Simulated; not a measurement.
# Te2Ni2Lu7, PBE: a self-consistent calculation at fixed positions

Program: an electronic-structure code (development build), plane waves with its own PAW datasets. The cell matches entry 4344165 of the Crystallography Open Database, at 1.043 times its volume per atom.

## Input

Lengths are in Å, energies in eV and positions fractional. Keys for the starting density, mixing and convergence are left out.

```yaml
crystal:
  lattice:
    - [-1.935363, 7.649371, 4.754363]
    - [3.870726, 0.0, 0.0]
    - [1.935363, 7.649371, -4.754363]
  atoms:
    - { symbol: Te, position: [0.3389, 0.3389, 0.6611] }
    - { symbol: Ni, position: [0.3048, 0.0684, 0.168] }
    - { symbol: Ni, position: [0.832, 0.0684, 0.6952] }
    - { symbol: Te, position: [0.7335, 0.2335, 0.2665] }
    - { symbol: Lu, position: [0.0855, 0.7312, 0.6231] }
    - { symbol: Lu, position: [0.3769, 0.7312, 0.9145] }
    - { symbol: Lu, position: [0.0, 0.0, 0.0] }
    - { symbol: Lu, position: [0.716, 0.5823, 0.5514] }
    - { symbol: Lu, position: [0.4486, 0.5823, 0.284] }
    - { symbol: Lu, position: [0.6907, 0.376, 0.9387] }
    - { symbol: Lu, position: [0.0613, 0.376, 0.3093] }
kpoints:
  mp_grid: { grid: [3, 5, 3], shift: [0.0, 0.0, 0.0] }
magnetization:
  spin_polarized: false
scf:
  occupations: { method: fermi_dirac }
  lower_state_search: "off"
hamiltonian:
  pseudopotentials: { kind: paw }
  xc: pbe
basis:
  ecutwfc: 420
```

## Result

- Free energy: -128773.4545 eV per cell, -11706.6777 eV per atom (its zero depends on the PAW datasets)
- Energy extrapolated to zero smearing: -128773.3069 eV per cell
- Valence electrons: 243
- k-points at the start of the run: 16
- Spin: not polarised

Electrons near each atom are the smooth valence density's integral over a sphere (radii in Å: Te 1.40, Ni 1.38, Lu 1.40). The spheres may overlap, only waves up to 11 Å⁻¹ are summed, and the values aren't ionic charges.

| Atom | Electrons |
|---|---|
| Te 1 | 14.27 |
| Ni 2 | 17.57 |
| Ni 3 | 17.57 |
| Te 4 | 14.26 |
| Lu 5 | 22.80 |
| Lu 6 | 22.80 |
| Lu 7 | 22.75 |
| Lu 8 | 22.83 |
| Lu 9 | 22.83 |
| Lu 10 | 22.85 |
| Lu 11 | 22.85 |

Long-wave Fourier components of the smooth valence density, as its integral over the cell times exp(-iG·r), in electrons:

| h k l | d, Å | Re | Im |
|---|---|---|---|
| 0 0 1 | 8.076 | 6.21 | -1.02 |
| 1 0 0 | 8.076 | 6.21 | 1.02 |
| 1 0 1 | 7.649 | -30.7 | 0.00 |
| 1 0 -1 | 4.754 | 5.25 | -19.5 |
| 1 0 2 | 4.494 | 2.58 | 0.91 |
| 2 0 1 | 4.494 | 2.58 | -0.91 |
| 0 0 2 | 4.038 | -9.05 | -9.85 |
| 2 0 0 | 4.038 | -9.05 | 9.85 |
| 2 0 2 | 3.825 | -3.18 | 0.00 |
| 0 1 1 | 3.752 | 8.72 | 0.00 |
| 1 -1 0 | 3.752 | 8.72 | 0.00 |
| 0 1 0 | 3.585 | -22.9 | -2.61 |
| 1 -1 -1 | 3.585 | -22.9 | -2.61 |
| 0 1 2 | 3.246 | 10.2 | 0.64 |

This state isn't known to be the ground state.
